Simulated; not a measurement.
# SeCH2, r2SCAN: a self-consistent calculation at fixed positions

Program: an electronic-structure code (development build), plane waves with its own PAW datasets. The system is an isolated atom, molecule or cluster in a periodic box.

## Input

Lengths are in Å, energies in eV and positions fractional. Keys for the starting density, mixing and convergence are left out.

```yaml
crystal:
  lattice:
    - [14.129673, 0.0, 0.0]
    - [0.0, 12.868342, 0.0]
    - [0.0, 0.0, 14.004299]
  atoms:
    - { symbol: Se, position: [0.577417977, 0.535997262, 0.426365191] }
    - { symbol: C, position: [0.492686563, 0.505160606, 0.51134408] }
    - { symbol: H, position: [0.512770372, 0.464002738, 0.573634809] }
    - { symbol: H, position: [0.422582023, 0.528994832, 0.496381664] }
kpoints:
  mp_grid: { grid: [1, 1, 1], shift: [0.0, 0.0, 0.0] }
magnetization:
  spin_polarized: false
scf:
  occupations: { method: fermi_dirac, width: 0.0866 }
  lower_state_search: "off"
hamiltonian:
  pseudopotentials: { kind: paw }
  xc: r2scan
basis:
  ecutwfc: 500
```

## Result

- Free energy: -5760.0200 eV per cell, -1440.0050 eV per atom (its zero depends on the PAW datasets)
- Energy extrapolated to zero smearing: -5760.0199 eV per cell
- Valence electrons: 22
- k-points at the start of the run: 1
- Spin: not polarised

Electrons near each atom are the smooth valence density's integral over a sphere (radii in Å: Se 1.40, C 1.06, H 0.66). The spheres may overlap, only waves up to 11 Å⁻¹ are summed, and the values aren't ionic charges.

| Atom | Electrons |
|---|---|
| Se 1 | 15.28 |
| C 2 | 4.31 |
| H 3 | 0.91 |
| H 4 | 0.91 |

Long-wave Fourier components of the smooth valence density, as its integral over the cell times exp(-iG·r), in electrons:

| h k l | d, Å | Re | Im |
|---|---|---|---|
| 1 0 0 | 14.130 | -19.6 | 6.84 |
| 0 0 1 | 14.004 | -19.7 | -6.38 |
| 0 1 0 | 12.868 | -21.0 | 3.61 |
| 1 0 1 | 9.947 | 20.8 | -0.49 |
| 1 0 -1 | 9.947 | 14.4 | -11.4 |
| 1 1 0 | 9.514 | 17.2 | -9.64 |
| 1 -1 0 | 9.514 | 20.2 | -3.36 |
| 0 1 1 | 9.476 | 20.5 | 2.87 |
| 0 1 -1 | 9.476 | 17.2 | -9.23 |
| 1 1 1 | 7.870 | -19.9 | 3.94 |
| 1 1 -1 | 7.870 | -11.1 | 12.9 |
| 1 -1 1 | 7.870 | -19.7 | -2.98 |
| 1 -1 -1 | 7.870 | -16.5 | 8.78 |
| 2 0 0 | 7.065 | 13.3 | -11.3 |

This state isn't known to be the ground state.
